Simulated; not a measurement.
# O6NiSr2Mo, PBE: a self-consistent calculation at fixed positions

Program: an electronic-structure code (development build), plane waves with its own PAW datasets. The cell matches entry 1541624 of the Crystallography Open Database, at 1.029 times its volume per atom.

## Input

Lengths are in Å, energies in eV and positions fractional. Keys for the starting density, mixing and convergence are left out.

```yaml
crystal:
  lattice:
    - [0.0, 3.977272, 3.977272]
    - [3.977272, 0.0, 3.977272]
    - [3.977272, 3.977272, 0.0]
  atoms:
    - { symbol: O, position: [0.75, 0.25, 0.25] }
    - { symbol: O, position: [0.25, 0.75, 0.25] }
    - { symbol: O, position: [0.25, 0.75, 0.75] }
    - { symbol: O, position: [0.75, 0.25, 0.75] }
    - { symbol: O, position: [0.25, 0.25, 0.75] }
    - { symbol: O, position: [0.75, 0.75, 0.25] }
    - { symbol: Ni, position: [0.5, 0.5, 0.5] }
    - { symbol: Sr, position: [0.25, 0.25, 0.25] }
    - { symbol: Sr, position: [0.75, 0.75, 0.75] }
    - { symbol: Mo, position: [0.0, 0.0, 0.0] }
kpoints:
  mp_grid: { grid: [4, 4, 4], shift: [0.0, 0.0, 0.0] }
magnetization:
  spin_polarized: false
scf:
  occupations: { method: fermi_dirac }
  lower_state_search: "off"
hamiltonian:
  pseudopotentials: { kind: paw }
  xc: pbe
basis:
  ecutwfc: 420
```

## Result

- Free energy: -21295.1767 eV per cell, -2129.5177 eV per atom (its zero depends on the PAW datasets)
- Energy extrapolated to zero smearing: -21295.0941 eV per cell
- Valence electrons: 88
- k-points at the start of the run: 8
- Spin: not polarised

Electrons near each atom are the smooth valence density's integral over a sphere (radii in Å: O 0.95, Ni 1.38, Sr 1.40, Mo 1.40). The spheres may overlap, only waves up to 11 Å⁻¹ are summed, and the values aren't ionic charges.

| Atom | Electrons |
|---|---|
| O 1 | 5.68 |
| O 2 | 5.68 |
| O 3 | 5.68 |
| O 4 | 5.68 |
| O 5 | 5.68 |
| O 6 | 5.68 |
| Ni 7 | 18.09 |
| Sr 8 | 8.01 |
| Sr 9 | 8.01 |
| Mo 10 | 13.23 |

Long-wave Fourier components of the smooth valence density, as its integral over the cell times exp(-iG·r), in electrons:

| h k l | d, Å | Re | Im |
|---|---|---|---|
| 0 1 0 | 4.593 | -5.30 | 0.00 |
| 1 0 0 | 4.593 | -5.30 | 0.00 |
| 0 0 1 | 4.593 | -5.30 | 0.00 |
| 1 1 1 | 4.593 | -5.30 | 0.00 |
| 0 1 1 | 3.977 | 22.5 | 0.00 |
| 1 0 1 | 3.977 | 22.5 | 0.00 |
| 1 1 0 | 3.977 | 22.5 | 0.00 |
| 0 1 -1 | 2.812 | 20.0 | 0.00 |
| 1 0 -1 | 2.812 | 20.0 | 0.00 |
| 1 2 1 | 2.812 | 20.0 | 0.00 |
| 1 -1 0 | 2.812 | 20.0 | 0.00 |
| 2 1 1 | 2.812 | 20.0 | 0.00 |
| 1 1 2 | 2.812 | 20.0 | 0.00 |
| 1 -1 1 | 2.398 | -6.21 | 0.00 |

This state isn't known to be the ground state.
